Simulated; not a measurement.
# Se4In2Zn, LDA with spin-orbit coupling: a self-consistent calculation at fixed positions

Program: an electronic-structure code (development build), plane waves with its own PAW datasets. The cell matches entry 1537376 of the Crystallography Open Database, at 0.982 times its volume per atom.

## Input

Lengths are in Å, energies in eV and positions fractional. Keys for the starting density, mixing and convergence are left out.

```yaml
crystal:
  lattice:
    - [0.0, 5.676108, 0.0]
    - [5.676108, 0.0, 0.0]
    - [2.838054, 2.838054, -5.675115]
  atoms:
    - { symbol: Se, position: [0.35, 0.39, 0.74] }
    - { symbol: Se, position: [0.61, 0.09, 0.26] }
    - { symbol: Se, position: [0.91, 0.87, 0.74] }
    - { symbol: Se, position: [0.13, 0.65, 0.26] }
    - { symbol: In, position: [0.75, 0.25, 0.5] }
    - { symbol: Zn, position: [0.0, 0.0, 0.0] }
    - { symbol: In, position: [0.5, 0.5, 0.0] }
kpoints:
  mp_grid: { grid: [4, 4, 3], shift: [0.0, 0.0, 0.0] }
magnetization:
  noncollinear: true
  spin_orbit: true
scf:
  occupations: { method: fermi_dirac, width: 0.0162 }
hamiltonian:
  pseudopotentials: { kind: paw_fr }
  xc: lda
basis:
  ecutwfc: 420
```

## Result

- Free energy: -35701.8443 eV per cell, -5100.2635 eV per atom (its zero depends on the PAW datasets)
- Energy extrapolated to zero smearing: -35701.8443 eV per cell
- Valence electrons: 102
- k-points at the start of the run: 26
- Spin: spinor wavefunctions, with every site's spin moment under 0.01 μB

Electrons near each atom are the smooth valence density's integral over a sphere (radii in Å: Se 1.40, In 1.40, Zn 1.40). The spheres may overlap, only waves up to 11 Å⁻¹ are summed, and the values aren't ionic charges.

| Atom | Electrons |
|---|---|
| Se 1 | 15.06 |
| Se 2 | 15.06 |
| Se 3 | 15.06 |
| Se 4 | 15.06 |
| In 5 | 11.58 |
| Zn 6 | 11.41 |
| In 7 | 11.57 |

Long-wave Fourier components of the smooth valence density, as its integral over the cell times exp(-iG·r), in electrons:

| h k l | d, Å | Re | Im |
|---|---|---|---|
| 0 0 1 | 5.675 | 7.04 | 0.00 |
| 0 1 0 | 5.077 | 2.34 | -5.28 |
| 0 1 1 | 5.077 | 2.34 | 5.28 |
| 1 0 0 | 5.077 | 2.34 | 5.28 |
| 1 0 1 | 5.077 | 2.34 | -5.28 |
| 1 1 1 | 4.014 | 8.88 | 0.00 |
| 1 -1 0 | 4.014 | 8.88 | 0.00 |
| 1 1 0 | 3.277 | 25.0 | 45.1 |
| 1 1 2 | 3.277 | 25.0 | -45.1 |
| 1 -1 1 | 3.277 | 25.0 | 45.1 |
| 1 -1 -1 | 3.277 | 25.0 | -45.1 |
| 0 1 2 | 3.148 | -1.33 | -11.3 |
| 0 1 -1 | 3.148 | -1.33 | 11.3 |
| 1 0 2 | 3.148 | -1.33 | 11.3 |

This state isn't known to be the ground state.
